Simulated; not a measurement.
# F6Ir2KFe, LDA: a self-consistent calculation at fixed positions

Program: an electronic-structure code (development build), plane waves with its own PAW datasets. The cell is a slab in vacuum. It was generated, and needn't be a real material.

## Input

Lengths are in Å, energies in eV and positions fractional. Keys for the starting density, mixing and convergence are left out.

```yaml
crystal:
  lattice:
    - [5.512172, 0.0, 0.0]
    - [-2.601385, -4.92795, 0.0]
    - [0.0, 0.0, 12.403521]
  atoms:
    - { symbol: F, position: [0.537567, 0.931537, 0.312494] }
    - { symbol: F, position: [0.102536, 0.941888, 0.314555] }
    - { symbol: F, position: [0.933672, 0.632045, 0.154227] }
    - { symbol: F, position: [0.362356, 0.646963, 0.15222] }
    - { symbol: F, position: [0.367502, 0.078594, 0.146882] }
    - { symbol: F, position: [0.086205, 0.491103, 0.313234] }
    - { symbol: Ir, position: [0.560279, 0.452935, 0.329387] }
    - { symbol: Ir, position: [0.886794, 0.11676, 0.136737] }
    - { symbol: K, position: [0.541177, 0.461264, 0.049182] }
    - { symbol: Fe, position: [0.221432, 0.78436, 0.233578] }
kpoints:
  mp_grid: { grid: [4, 4, 1], shift: [0.5, 0.5, 0.0] }
magnetization:
  spin_polarized: false
scf:
  occupations: { method: fermi_dirac }
  lower_state_search: "off"
hamiltonian:
  pseudopotentials: { kind: paw }
  xc: lda
basis:
  ecutwfc: 420
```

## Result

- Free energy: -33989.8405 eV per cell, -3398.9840 eV per atom (its zero depends on the PAW datasets)
- Energy extrapolated to zero smearing: -33989.4196 eV per cell
- Valence electrons: 101
- k-points at the start of the run: 8
- Spin: not polarised

Electrons near each atom are the smooth valence density's integral over a sphere (radii in Å: F 0.96, Ir 1.40, K 1.40, Fe 1.40). The spheres may overlap, only waves up to 11 Å⁻¹ are summed, and the values aren't ionic charges.

| Atom | Electrons |
|---|---|
| F 1 | 6.62 |
| F 2 | 6.72 |
| F 3 | 6.72 |
| F 4 | 6.79 |
| F 5 | 6.68 |
| F 6 | 6.65 |
| Ir 7 | 15.20 |
| Ir 8 | 15.30 |
| K 9 | 8.05 |
| Fe 10 | 19.41 |

Long-wave Fourier components of the smooth valence density, as its integral over the cell times exp(-iG·r), in electrons:

| h k l | d, Å | Re | Im |
|---|---|---|---|
| 0 0 1 | 12.403 | 16.6 | -81.0 |
| 0 0 2 | 6.202 | -38.3 | -14.3 |
| 0 1 0 | 4.928 | -3.71 | 9.91 |
| 1 0 0 | 4.875 | -4.70 | -10.3 |
| 1 -1 0 | 4.746 | -6.16 | -7.28 |
| 0 1 1 | 4.580 | 15.3 | -2.15 |
| 0 1 -1 | 4.580 | -8.90 | -2.28 |
| 1 0 1 | 4.537 | -9.28 | 2.47 |
| 1 0 -1 | 4.537 | 15.4 | 0.84 |
| 1 -1 1 | 4.433 | -5.91 | 15.0 |
| 1 -1 -1 | 4.433 | 6.38 | -5.88 |
| 0 0 3 | 4.135 | 1.33 | 2.63 |
| 0 1 2 | 3.858 | -5.33 | -25.4 |
| 0 1 -2 | 3.858 | -4.20 | -5.82 |

This state isn't known to be the ground state.
